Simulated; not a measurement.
# Rh2N2, PBEsol: a self-consistent calculation at fixed positions

Program: an electronic-structure code (development build), plane waves with its own PAW datasets. The cell is a known structure type with other elements put in, at an estimated volume. It was generated, and needn't be a real material.

## Input

Lengths are in Å, energies in eV and positions fractional. Keys for the starting density, mixing and convergence are left out.

```yaml
crystal:
  lattice:
    - [1.490262, 2.581207, 0.0]
    - [-1.490262, 2.581207, 0.0]
    - [0.0, 0.0, 4.35294]
  atoms:
    - { symbol: Rh, position: [0.0, 0.0, 0.0], spin: 1, spin_axis: [0.63679, -0.60048, 0.48365] }
    - { symbol: Rh, position: [0.0, 0.0, 0.5], spin: 1, spin_axis: [0.39494, 0.04504, 0.9176] }
    - { symbol: "N", position: [0.33333, 0.33334, 0.25] }
    - { symbol: "N", position: [0.66666, 0.66667, 0.75] }
kpoints:
  mp_grid: { grid: [7, 7, 4], shift: [0.0, 0.0, 0.0] }
magnetization:
  noncollinear: true
  spin_orbit: false
scf:
  occupations: { method: fermi_dirac }
hamiltonian:
  pseudopotentials: { kind: paw }
  xc: pbesol
basis:
  ecutwfc: 420
```

## Result

- Free energy: -13428.9994 eV per cell, -3357.2499 eV per atom (its zero depends on the PAW datasets)
- Energy extrapolated to zero smearing: -13428.9658 eV per cell
- Valence electrons: 44
- k-points at the start of the run: 24
- Spin: spinor wavefunctions, with every site's spin moment under 0.01 μB

Electrons near each atom are the smooth valence density's integral over a sphere (radii in Å: Rh 1.40, N 1.02). The spheres may overlap, only waves up to 11 Å⁻¹ are summed, and the values aren't ionic charges.

| Atom | Electrons |
|---|---|
| Rh 1 | 17.87 |
| Rh 2 | 17.87 |
| N 3 | 5.19 |
| N 4 | 5.19 |

Long-wave Fourier components of the smooth valence density, as its integral over the cell times exp(-iG·r), in electrons:

| h k l | d, Å | Re | Im |
|---|---|---|---|
| 0 1 0 | 2.581 | 15.7 | 0.00 |
| 1 0 0 | 2.581 | 15.7 | 0.00 |
| 1 1 0 | 2.581 | 15.7 | 0.00 |
| 0 1 1 | 2.220 | -4.17 | 0.00 |
| 0 1 -1 | 2.220 | 4.17 | 0.00 |
| 1 0 1 | 2.220 | -4.17 | 0.00 |
| 1 0 -1 | 2.220 | 4.17 | 0.00 |
| 1 1 1 | 2.220 | 4.17 | 0.00 |
| 1 1 -1 | 2.220 | -4.17 | 0.00 |
| 0 0 2 | 2.176 | 10.5 | 0.00 |
| 0 1 2 | 1.664 | 11.0 | 0.00 |
| 0 1 -2 | 1.664 | 11.0 | 0.00 |
| 1 0 2 | 1.664 | 11.0 | 0.00 |
| 1 0 -2 | 1.664 | 11.0 | 0.00 |

This state isn't known to be the ground state.
